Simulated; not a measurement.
# Au2Cr2S4, r2SCAN +U: a self-consistent calculation at fixed positions

Program: an electronic-structure code (development build), plane waves with its own PAW datasets. The cell is strained, with displaced atoms. It was generated, and needn't be a real material.

## Input

Lengths are in Å, energies in eV and positions fractional. Keys for the starting density, mixing and convergence are left out.

```yaml
crystal:
  lattice:
    - [5.199512, 3.050635, 0.09436]
    - [-1.670671, 2.942381, 0.017097]
    - [1.812538, 1.103258, 7.145937]
  atoms:
    - { symbol: Au, position: [0.16252, 0.010776, 0.514326] }
    - { symbol: Au, position: [0.668086, 0.52397, 0.488308] }
    - { symbol: Cr, position: [0.177345, 0.491203, 0.01847] }
    - { symbol: Cr, position: [0.685531, 0.993082, 0.010015] }
    - { symbol: S, position: [0.072229, 0.995586, 0.815934] }
    - { symbol: S, position: [0.552969, 0.464202, 0.832649] }
    - { symbol: S, position: [0.255171, 0.028919, 0.183063] }
    - { symbol: S, position: [0.755003, 0.518362, 0.194488] }
kpoints:
  mp_grid: { grid: [3, 5, 3], shift: [0.5, 0.5, 0.5] }
magnetization:
  spin_polarized: true
scf:
  occupations: { method: fermi_dirac }
hamiltonian:
  pseudopotentials: { kind: paw }
  xc: r2scan
  hubbard:
    projectors: all-electron-ortho-atomic
    sites: [{ species: Cr, l: d, u_eff: 6.36 }]
basis:
  ecutwfc: 500
```

## Result

- Free energy: -36713.1542 eV per cell, -4589.1443 eV per atom (its zero depends on the PAW datasets)
- Energy extrapolated to zero smearing: -36713.1502 eV per cell
- Valence electrons: 90
- k-points at the start of the run: 23
- Spin: collinear
- Total spin moment of the cell: about 6.0 μB

Electrons near each atom are the smooth valence density's integral over a sphere (radii in Å: Au 1.40, Cr 1.40, S 1.32). The spheres may overlap, only waves up to 11 Å⁻¹ are summed, and the values aren't ionic charges. The spin moments are the program's own, from other spheres that don't overlap.

| Atom | Electrons | Spin moment, μB |
|---|---|---|
| Au 1 | 18.01 | -0.05 |
| Au 2 | 18.02 | -0.05 |
| Cr 3 | 13.70 | 2.87 |
| Cr 4 | 13.54 | 3.04 |
| S 5 | 5.74 | -0.18 |
| S 6 | 5.56 | -0.21 |
| S 7 | 5.71 | -0.18 |
| S 8 | 5.91 | -0.16 |

Long-wave Fourier components of the smooth valence density, as its integral over the cell times exp(-iG·r), in electrons:

| h k l | d, Å | Re | Im |
|---|---|---|---|
| 0 0 1 | 7.112 | -0.44 | -2.33 |
| 1 0 0 | 5.752 | 0.84 | 0.01 |
| 1 0 1 | 5.318 | 1.93 | 0.67 |
| 1 0 -1 | 3.933 | -2.41 | -1.21 |
| 0 0 2 | 3.556 | 37.8 | -3.35 |
| 1 0 2 | 3.535 | -4.60 | -2.48 |
| 0 1 0 | 3.383 | 0.16 | 0.11 |
| 0 1 1 | 3.067 | 0.37 | 1.28 |
| 0 1 -1 | 3.044 | -0.57 | -4.17 |
| 2 0 1 | 2.996 | 1.40 | 13.9 |
| 1 1 0 | 2.930 | 4.75 | -10.8 |
| 1 -1 0 | 2.902 | 11.6 | -8.57 |
| 1 1 1 | 2.877 | -17.5 | 40.0 |
| 2 0 0 | 2.876 | -24.2 | -36.5 |

This state isn't known to be the ground state.
